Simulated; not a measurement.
# Sc4As4, HSE06: a self-consistent calculation at fixed positions

Program: an electronic-structure code (development build), plane waves with its own PAW datasets. The cell is a known structure type with other elements put in, then strained and with its atoms displaced. It was generated, and needn't be a real material.

## Input

Lengths are in Å, energies in eV and positions fractional. Keys for the starting density, mixing and convergence are left out.

```yaml
crystal:
  lattice:
    - [-3.377941, 3.446145, 4.196376]
    - [3.327444, -3.232809, 3.979234]
    - [3.278586, 3.133454, -4.020795]
  atoms:
    - { symbol: Sc, position: [0.195089, 0.189076, 0.996944] }
    - { symbol: Sc, position: [0.817413, 0.81961, 0.010575] }
    - { symbol: Sc, position: [0.757449, 0.245205, 0.499407] }
    - { symbol: Sc, position: [0.243496, 0.749842, 0.501546] }
    - { symbol: As, position: [0.301159, 0.288279, 0.605623] }
    - { symbol: As, position: [0.302507, 0.694, 0.997805] }
    - { symbol: As, position: [0.696201, 0.704462, 0.401482] }
    - { symbol: As, position: [0.700106, 0.306056, 0.008647] }
kpoints:
  mp_grid: { grid: [2, 2, 3], shift: [0, 0, 0] }
magnetization:
  spin_polarized: false
scf:
  occupations: { method: fermi_dirac }
hamiltonian:
  pseudopotentials: { kind: paw }
  xc: hse06
basis:
  ecutwfc: 420
```

## Result

The hybrid ran on the mesh above. Its free energy and density were then corrected to a 4×4×4 mesh, by adding the change that a PBE run showed between the two meshes.

- Free energy: -27976.2402 eV per cell, -3497.0300 eV per atom (its zero depends on the PAW datasets)
- Valence electrons: 104
- k-points at the start of the run: 8
- Spin: not polarised

Electrons near each atom are the smooth valence density's integral over a sphere (radii in Å: Sc 1.40, As 1.40). The spheres may overlap, only waves up to 11 Å⁻¹ are summed, and the values aren't ionic charges.

| Atom | Electrons |
|---|---|
| Sc 1 | 9.36 |
| Sc 2 | 9.34 |
| Sc 3 | 9.32 |
| Sc 4 | 9.32 |
| As 5 | 14.04 |
| As 6 | 14.03 |
| As 7 | 14.03 |
| As 8 | 14.04 |

Long-wave Fourier components of the smooth valence density, as its integral over the cell times exp(-iG·r), in electrons:

| h k l | d, Å | Re | Im |
|---|---|---|---|
| 1 0 0 | 5.256 | -9.12 | -0.27 |
| 1 0 -1 | 5.163 | -11.8 | -0.45 |
| 0 1 0 | 5.107 | -8.26 | -0.34 |
| 0 1 -1 | 4.993 | -11.3 | -0.61 |
| 1 -1 0 | 4.728 | 5.46 | -0.09 |
| 0 0 1 | 4.590 | 4.90 | -0.40 |
| 1 1 -1 | 4.083 | 20.6 | 1.81 |
| 1 -1 -1 | 3.302 | -7.39 | -0.40 |
| 1 -1 1 | 3.285 | -6.56 | 0.32 |
| 2 0 -1 | 3.163 | 7.77 | 1.24 |
| 1 1 0 | 3.095 | 7.35 | 0.06 |
| 0 2 -1 | 3.023 | 7.75 | 1.75 |
| 1 1 -2 | 3.008 | 7.57 | -0.12 |
| 2 -1 0 | 2.845 | 11.7 | -0.42 |

This state isn't known to be the ground state.
